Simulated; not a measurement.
# B4Ir4Tb2, a composed functional: a self-consistent calculation at fixed positions

Program: an electronic-structure code (development build), plane waves with its own PAW datasets. The cell is a known structure type with other elements put in, then strained and with its atoms displaced. It was generated, and needn't be a real material.

## Input

Lengths are in Å, energies in eV and positions fractional. Keys for the starting density, mixing and convergence are left out.

```yaml
crystal:
  lattice:
    - [-0.101709, 4.548642, 3.035291]
    - [0.097571, -4.492486, 2.945951]
    - [5.328988, -0.1438, -2.994444]
  atoms:
    - { symbol: B, position: [0.678821, 0.818422, 0.249866] }
    - { symbol: B, position: [0.06437, 0.453509, 0.236818] }
    - { symbol: B, position: [0.3166, 0.191881, 0.767206] }
    - { symbol: B, position: [0.934354, 0.578149, 0.769018] }
    - { symbol: Ir, position: [0.746554, 0.530832, 0.992842] }
    - { symbol: Ir, position: [0.97123, 0.737839, 0.453035] }
    - { symbol: Ir, position: [0.264685, 0.51636, 0.040296] }
    - { symbol: Ir, position: [0.013884, 0.265871, 0.489799] }
    - { symbol: Tb, position: [0.396024, 0.110585, 0.277869] }
    - { symbol: Tb, position: [0.632714, 0.901285, 0.791454] }
kpoints:
  mp_grid: { grid: [4, 4, 4], shift: [0.0, 0.5, 0.5] }
magnetization:
  spin_polarized: false
scf:
  occupations: { method: cold, width: 0.015 }
  lower_state_search: "off"
hamiltonian:
  pseudopotentials: { kind: paw }
  xc: { exchange: pbe, correlation: pbe }
basis:
  ecutwfc: 420
```

## Result

- Free energy: -68246.1338 eV per cell, -6824.6134 eV per atom (its zero depends on the PAW datasets)
- Energy extrapolated to zero smearing: -68246.1336 eV per cell
- Valence electrons: 118
- k-points at the start of the run: 32
- Spin: not polarised

Electrons near each atom are the smooth valence density's integral over a sphere (radii in Å: B 1.15, Ir 1.40, Tb 1.40). The spheres may overlap, only waves up to 11 Å⁻¹ are summed, and the values aren't ionic charges.

| Atom | Electrons |
|---|---|
| B 1 | 3.62 |
| B 2 | 3.63 |
| B 3 | 2.97 |
| B 4 | 3.02 |
| Ir 5 | 16.73 |
| Ir 6 | 16.55 |
| Ir 7 | 16.65 |
| Ir 8 | 16.34 |
| Tb 9 | 16.95 |
| Tb 10 | 16.92 |

Long-wave Fourier components of the smooth valence density, as its integral over the cell times exp(-iG·r), in electrons:

| h k l | d, Å | Re | Im |
|---|---|---|---|
| 0 0 1 | 5.323 | 2.18 | -8.33 |
| 1 0 -1 | 4.593 | -6.80 | 5.97 |
| 0 1 0 | 4.524 | -7.33 | 3.42 |
| 1 -1 0 | 4.517 | -1.17 | 0.51 |
| 1 0 0 | 4.506 | 5.13 | 3.26 |
| 0 1 -1 | 4.444 | -10.4 | 4.54 |
| 1 -1 -1 | 3.521 | 20.4 | 3.20 |
| 1 -1 1 | 3.372 | -17.4 | 6.18 |
| 1 1 -1 | 2.990 | -0.05 | -0.04 |
| 1 0 -2 | 2.935 | 38.9 | 0.99 |
| 0 1 1 | 2.915 | -26.2 | 8.74 |
| 1 0 1 | 2.866 | -35.6 | 1.12 |
| 0 1 -2 | 2.852 | -29.2 | -8.70 |
| 0 0 2 | 2.662 | 8.51 | 11.8 |

This state isn't known to be the ground state.
